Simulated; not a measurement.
# K2Au8Sn4, r2SCAN: a self-consistent calculation at fixed positions

Program: an electronic-structure code (development build), plane waves with its own PAW datasets. The cell is disordered. It was generated, and needn't be a real material.

## Input

Lengths are in Å, energies in eV and positions fractional. Keys for the starting density, mixing and convergence are left out.

```yaml
crystal:
  lattice:
    - [6.79971, 0.67702, 0.111784]
    - [-0.044833, 7.683015, 0.627101]
    - [-1.576141, 0.345339, 6.320203]
  atoms:
    - { symbol: K, position: [0.064538, 0.778725, 0.497089] }
    - { symbol: K, position: [0.488122, 0.812006, 0.914971] }
    - { symbol: Au, position: [0.057462, 0.380661, 0.424136] }
    - { symbol: Au, position: [0.748343, 0.12405, 0.941902] }
    - { symbol: Au, position: [0.556702, 0.399281, 0.052195] }
    - { symbol: Au, position: [0.48316, 0.885285, 0.427449] }
    - { symbol: Au, position: [0.902963, 0.459235, 0.921082] }
    - { symbol: Au, position: [0.041046, 0.107855, 0.72422] }
    - { symbol: Au, position: [0.279621, 0.574364, 0.20826] }
    - { symbol: Au, position: [0.448014, 0.433637, 0.622471] }
    - { symbol: Sn, position: [0.962392, 0.80396, 0.958321] }
    - { symbol: Sn, position: [0.305054, 0.145479, 0.09171] }
    - { symbol: Sn, position: [0.661588, 0.191331, 0.449705] }
    - { symbol: Sn, position: [0.688152, 0.577795, 0.375836] }
kpoints:
  mp_grid: { grid: [3, 3, 3], shift: [0.5, 0.0, 0.5] }
magnetization:
  spin_polarized: false
scf:
  occupations: { method: fermi_dirac, width: 0.0135 }
  lower_state_search: "off"
hamiltonian:
  pseudopotentials: { kind: paw }
  xc: r2scan
basis:
  ecutwfc: 500
```

## Result

- Free energy: -132546.3658 eV per cell, -9467.5976 eV per atom (its zero depends on the PAW datasets)
- Energy extrapolated to zero smearing: -132546.3638 eV per cell
- Valence electrons: 226
- k-points at the start of the run: 14
- Spin: not polarised

Electrons near each atom are the smooth valence density's integral over a sphere (radii in Å: K 1.40, Au 1.40, Sn 1.40). The spheres may overlap, only waves up to 11 Å⁻¹ are summed, and the values aren't ionic charges.

| Atom | Electrons |
|---|---|
| K 1 | 7.94 |
| K 2 | 7.95 |
| Au 3 | 17.87 |
| Au 4 | 17.91 |
| Au 5 | 18.10 |
| Au 6 | 17.89 |
| Au 7 | 17.78 |
| Au 8 | 17.97 |
| Au 9 | 17.98 |
| Au 10 | 17.91 |
| Sn 11 | 12.28 |
| Sn 12 | 12.19 |
| Sn 13 | 12.25 |
| Sn 14 | 12.35 |

Long-wave Fourier components of the smooth valence density, as its integral over the cell times exp(-iG·r), in electrons:

| h k l | d, Å | Re | Im |
|---|---|---|---|
| 0 1 0 | 7.578 | -26.5 | -26.3 |
| 1 0 0 | 6.613 | -9.86 | 7.80 |
| 0 0 1 | 6.284 | 6.65 | -6.36 |
| 1 1 0 | 5.331 | 19.4 | 1.23 |
| 0 1 1 | 5.264 | 16.6 | 14.3 |
| 1 0 -1 | 5.207 | 24.5 | -10.3 |
| 1 -1 0 | 4.695 | -6.38 | 7.38 |
| 0 1 -1 | 4.500 | -10.4 | -26.6 |
| 1 -1 -1 | 4.354 | -0.99 | -38.1 |
| 1 1 -1 | 4.232 | 5.50 | -3.47 |
| 1 0 1 | 4.100 | -5.28 | 35.9 |
| 1 1 1 | 3.917 | 16.5 | 27.4 |
| 0 2 0 | 3.789 | 18.4 | 7.81 |
| 0 2 1 | 3.499 | 0.34 | -14.6 |

This state isn't known to be the ground state.
